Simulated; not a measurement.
# Pb4P6Br2, PBE: a self-consistent calculation at fixed positions

Program: an electronic-structure code (development build), plane waves with its own PAW datasets. The cell is a known structure type with other elements put in, at an estimated volume. It was generated, and needn't be a real material.

## Input

Lengths are in Å, energies in eV and positions fractional. Keys for the starting density, mixing and convergence are left out.

```yaml
crystal:
  lattice:
    - [4.240081, 4.770812, 0.0]
    - [4.240081, -4.770812, 0.0]
    - [1.41434, 0.0, -7.782587]
  atoms:
    - { symbol: Pb, position: [0.147, 0.853, 0.0] }
    - { symbol: Pb, position: [0.853, 0.147, 0.5] }
    - { symbol: Pb, position: [0.651, 0.357, 0.92] }
    - { symbol: Pb, position: [0.357, 0.651, 0.42] }
    - { symbol: P, position: [0.168, 0.092, 0.685] }
    - { symbol: P, position: [0.092, 0.168, 0.185] }
    - { symbol: P, position: [0.042, 0.458, 0.995] }
    - { symbol: P, position: [0.458, 0.042, 0.495] }
    - { symbol: P, position: [0.418, 0.338, 0.21] }
    - { symbol: P, position: [0.338, 0.418, 0.71] }
    - { symbol: Br, position: [0.623, 0.875, 0.93] }
    - { symbol: Br, position: [0.875, 0.623, 0.43] }
kpoints:
  mp_grid: { grid: [3, 3, 3], shift: [0.5, 0.5, 0.0] }
magnetization:
  spin_polarized: false
scf:
  occupations: { method: gaussian, width: 0.1399 }
  lower_state_search: "off"
hamiltonian:
  pseudopotentials: { kind: paw }
  xc: pbe
basis:
  ecutwfc: 420
```

## Result

- Free energy: -57724.2943 eV per cell, -4810.3579 eV per atom (its zero depends on the PAW datasets)
- Energy extrapolated to zero smearing: -57724.2680 eV per cell
- Valence electrons: 100
- k-points at the start of the run: 10
- Spin: not polarised

Electrons near each atom are the smooth valence density's integral over a sphere (radii in Å: Pb 1.40, P 1.39, Br 1.40). The spheres may overlap, only waves up to 11 Å⁻¹ are summed, and the values aren't ionic charges.

| Atom | Electrons |
|---|---|
| Pb 1 | 12.06 |
| Pb 2 | 12.06 |
| Pb 3 | 12.05 |
| Pb 4 | 12.05 |
| P 5 | 4.56 |
| P 6 | 4.56 |
| P 7 | 4.45 |
| P 8 | 4.45 |
| P 9 | 4.42 |
| P 10 | 4.42 |
| Br 11 | 6.03 |
| Br 12 | 6.03 |

Long-wave Fourier components of the smooth valence density, as its integral over the cell times exp(-iG·r), in electrons:

| h k l | d, Å | Re | Im |
|---|---|---|---|
| 0 1 0 | 6.281 | -0.37 | -4.54 |
| 1 0 0 | 6.281 | -0.37 | -4.54 |
| 0 1 1 | 5.245 | 5.49 | 4.14 |
| 1 0 1 | 5.245 | -5.49 | -4.14 |
| 1 -1 0 | 4.771 | -5.70 | 0.00 |
| 0 1 -1 | 4.595 | -6.42 | -1.09 |
| 1 0 -1 | 4.595 | 6.42 | 1.09 |
| 1 1 0 | 4.172 | 24.0 | -1.07 |
| 1 -1 1 | 4.067 | 4.82 | -23.5 |
| 1 -1 -1 | 4.067 | -4.82 | -23.5 |
| 0 0 2 | 3.891 | 30.8 | 15.9 |
| 0 1 2 | 3.527 | -2.46 | -2.25 |
| 1 0 2 | 3.527 | -2.46 | -2.25 |
| 0 2 0 | 3.140 | -5.06 | 0.19 |

This state isn't known to be the ground state.
